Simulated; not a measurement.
# Mg12O12, PBEsol +U: a self-consistent calculation at fixed positions

Program: an electronic-structure code (development build), plane waves with its own PAW datasets. The cell is a crystal's, with a point defect. It was generated, and needn't be a real material.

## Input

Lengths are in Å, energies in eV and positions fractional. Keys for the starting density, mixing and convergence are left out.

```yaml
crystal:
  lattice:
    - [0.0, 4.21135305, 4.21135305]
    - [4.21135305, 0.0, 4.21135305]
    - [6.31702957, 6.31702957, 0.0]
  atoms:
    - { symbol: Mg, position: [0.0, 0.0, 0.0] }
    - { symbol: Mg, position: [0.0, 0.0, 0.333333333] }
    - { symbol: Mg, position: [0.010081279, 0.010081279, 0.659945814] }
    - { symbol: Mg, position: [0.010081279, 0.489918721, 0.006720853] }
    - { symbol: Mg, position: [0.0, 0.5, 0.333333333] }
    - { symbol: Mg, position: [0.010081279, 0.489918721, 0.659945814] }
    - { symbol: Mg, position: [0.489918721, 0.010081279, 0.006720853] }
    - { symbol: Mg, position: [0.5, 0.0, 0.333333333] }
    - { symbol: Mg, position: [0.489918721, 0.010081279, 0.659945814] }
    - { symbol: Mg, position: [0.489918721, 0.489918721, 0.006720853] }
    - { symbol: Mg, position: [0.5, 0.5, 0.333333333] }
    - { symbol: Mg, position: [0.5, 0.5, 0.666666667] }
    - { symbol: O, position: [0.25, 0.25, 0.166666667] }
    - { symbol: O, position: [0.25, 0.25, 0.5] }
    - { symbol: O, position: [0.25, 0.25, 0.833333333] }
    - { symbol: O, position: [0.25, 0.75, 0.166666667] }
    - { symbol: O, position: [0.25, 0.75, 0.5] }
    - { symbol: O, position: [0.25, 0.75, 0.833333333] }
    - { symbol: O, position: [0.75, 0.25, 0.166666667] }
    - { symbol: O, position: [0.75, 0.25, 0.5] }
    - { symbol: O, position: [0.75, 0.25, 0.833333333] }
    - { symbol: O, position: [0.75, 0.75, 0.166666667] }
    - { symbol: O, position: [0.75, 0.75, 0.5] }
    - { symbol: O, position: [0.75, 0.75, 0.833333333], spin: 1.0 }
kpoints:
  mp_grid: { grid: [4, 4, 3], shift: [0.5, 0.5, 0.0] }
magnetization:
  spin_polarized: true
scf:
  occupations: { method: fermi_dirac }
hamiltonian:
  pseudopotentials: { kind: paw }
  xc: pbesol
  hubbard:
    projectors: all-electron-ortho-atomic
    sites: [{ species: O, l: p, u_eff: 7.32 }]
basis:
  ecutwfc: 420
total_charge: 1
```

## Result

- Free energy: -29698.9003 eV per cell, -1237.4542 eV per atom (its zero depends on the PAW datasets)
- Energy extrapolated to zero smearing: -29698.9003 eV per cell
- Valence electrons: 191
- k-points at the start of the run: 16
- Spin: collinear
- Total spin moment of the cell: about 1.0 μB

Electrons near each atom are the smooth valence density's integral over a sphere (radii in Å: Mg 1.40, O 0.95). The spheres may overlap, only waves up to 11 Å⁻¹ are summed, and the values aren't ionic charges. The spin moments are the program's own, from other spheres that don't overlap.

| Atom | Electrons | Spin moment, μB |
|---|---|---|
| Mg 1 | 9.68 | 0.00 |
| Mg 2 | 9.67 | 0.00 |
| Mg 3 | 9.68 | 0.00 |
| Mg 4 | 9.68 | 0.00 |
| Mg 5 | 9.66 | 0.00 |
| Mg 6 | 9.68 | 0.00 |
| Mg 7 | 9.68 | 0.00 |
| Mg 8 | 9.66 | 0.00 |
| Mg 9 | 9.68 | 0.00 |
| Mg 10 | 9.68 | 0.00 |
| Mg 11 | 9.67 | 0.00 |
| Mg 12 | 9.68 | 0.00 |
| O 13 | 5.88 | 0.00 |
| O 14 | 5.88 | 0.00 |
| O 15 | 5.84 | 0.00 |
| O 16 | 5.84 | 0.01 |
| O 17 | 5.84 | 0.01 |
| O 18 | 5.84 | 0.00 |
| O 19 | 5.84 | 0.01 |
| O 20 | 5.84 | 0.01 |
| O 21 | 5.84 | 0.00 |
| O 22 | 5.84 | 0.02 |
| O 23 | 5.84 | 0.02 |
| O 24 | 5.52 | 0.80 |

Long-wave Fourier components of the smooth valence density, as its integral over the cell times exp(-iG·r), in electrons:

| h k l | d, Å | Re | Im |
|---|---|---|---|
| 0 0 1 | 7.294 | -1.13 | -1.96 |
| 1 1 1 | 5.158 | 1.41 | 2.45 |
| 0 1 0 | 4.863 | 0.00 | -3.54 |
| 1 0 0 | 4.863 | 0.00 | -3.54 |
| 0 1 1 | 4.863 | 1.34 | -0.77 |
| 1 0 1 | 4.863 | 1.34 | -0.77 |
| 1 1 0 | 4.211 | 0.26 | 0.00 |
| 1 1 2 | 4.211 | -1.63 | 2.81 |
| 0 0 2 | 3.647 | 1.77 | -3.06 |
| 0 1 -1 | 3.538 | -1.66 | -0.96 |
| 1 0 -1 | 3.538 | -1.66 | -0.96 |
| 0 1 2 | 3.538 | -0.52 | -0.30 |
| 1 0 2 | 3.538 | -0.52 | -0.30 |
| 1 -1 0 | 2.978 | -0.11 | 0.00 |

This state isn't known to be the ground state.
